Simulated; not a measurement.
# Sr2Se2N6, PBE: a self-consistent calculation at fixed positions

Program: an electronic-structure code (development build), plane waves with its own PAW datasets. The cell is a known structure type with other elements put in, at an estimated volume. It was generated, and needn't be a real material.

## Input

Lengths are in Å, energies in eV and positions fractional. Keys for the starting density, mixing and convergence are left out.

```yaml
crystal:
  lattice:
    - [6.56594, 0.0, 0.0]
    - [0.0, 5.47135, 0.0]
    - [-1.332775, 0.0, 4.247944]
  atoms:
    - { symbol: Sr, position: [0.7016, 0.25, 0.3473] }
    - { symbol: Sr, position: [0.2984, 0.75, 0.6527] }
    - { symbol: Se, position: [0.1566, 0.25, 0.0639] }
    - { symbol: Se, position: [0.8434, 0.75, 0.9361] }
    - { symbol: "N", position: [0.1081, 0.25, 0.6735] }
    - { symbol: "N", position: [0.8919, 0.75, 0.3265] }
    - { symbol: "N", position: [0.3287, 0.4855, 0.1743] }
    - { symbol: "N", position: [0.6713, 0.9855, 0.8257] }
    - { symbol: "N", position: [0.6713, 0.5145, 0.8257] }
    - { symbol: "N", position: [0.3287, 0.0145, 0.1743] }
kpoints:
  mp_grid: { grid: [3, 4, 4], shift: [0.0, 0.5, 0.5] }
magnetization:
  spin_polarized: false
scf:
  occupations: { method: fermi_dirac }
  lower_state_search: "off"
hamiltonian:
  pseudopotentials: { kind: paw }
  xc: pbe
basis:
  ecutwfc: 420
```

## Result

- Free energy: -20321.1904 eV per cell, -2032.1190 eV per atom (its zero depends on the PAW datasets)
- Energy extrapolated to zero smearing: -20321.0089 eV per cell
- Valence electrons: 82
- k-points at the start of the run: 12
- Spin: not polarised

Electrons near each atom are the smooth valence density's integral over a sphere (radii in Å: Sr 1.40, Se 1.40, N 1.02). The spheres may overlap, only waves up to 11 Å⁻¹ are summed, and the values aren't ionic charges.

| Atom | Electrons |
|---|---|
| Sr 1 | 8.08 |
| Sr 2 | 8.08 |
| Se 3 | 16.96 |
| Se 4 | 16.96 |
| N 5 | 4.88 |
| N 6 | 4.88 |
| N 7 | 4.88 |
| N 8 | 4.88 |
| N 9 | 4.88 |
| N 10 | 4.88 |

Long-wave Fourier components of the smooth valence density, as its integral over the cell times exp(-iG·r), in electrons:

| h k l | d, Å | Re | Im |
|---|---|---|---|
| 1 0 0 | 6.265 | 9.32 | 0.00 |
| 0 0 1 | 4.248 | 19.6 | 0.00 |
| 1 0 -1 | 4.138 | 15.0 | 0.00 |
| 1 1 0 | 4.121 | -15.2 | 0.00 |
| 1 -1 0 | 4.121 | 15.2 | 0.00 |
| 0 1 1 | 3.355 | -12.1 | 0.00 |
| 0 1 -1 | 3.355 | 12.1 | 0.00 |
| 1 1 -1 | 3.300 | -24.6 | 0.00 |
| 1 -1 -1 | 3.300 | 24.6 | 0.00 |
| 2 0 0 | 3.132 | -22.7 | 0.00 |
| 1 0 1 | 3.110 | 0.50 | 0.00 |
| 2 0 -1 | 2.984 | -11.2 | 0.00 |
| 0 2 0 | 2.736 | -22.3 | 0.00 |
| 2 1 0 | 2.718 | -28.3 | 0.00 |

This state isn't known to be the ground state.
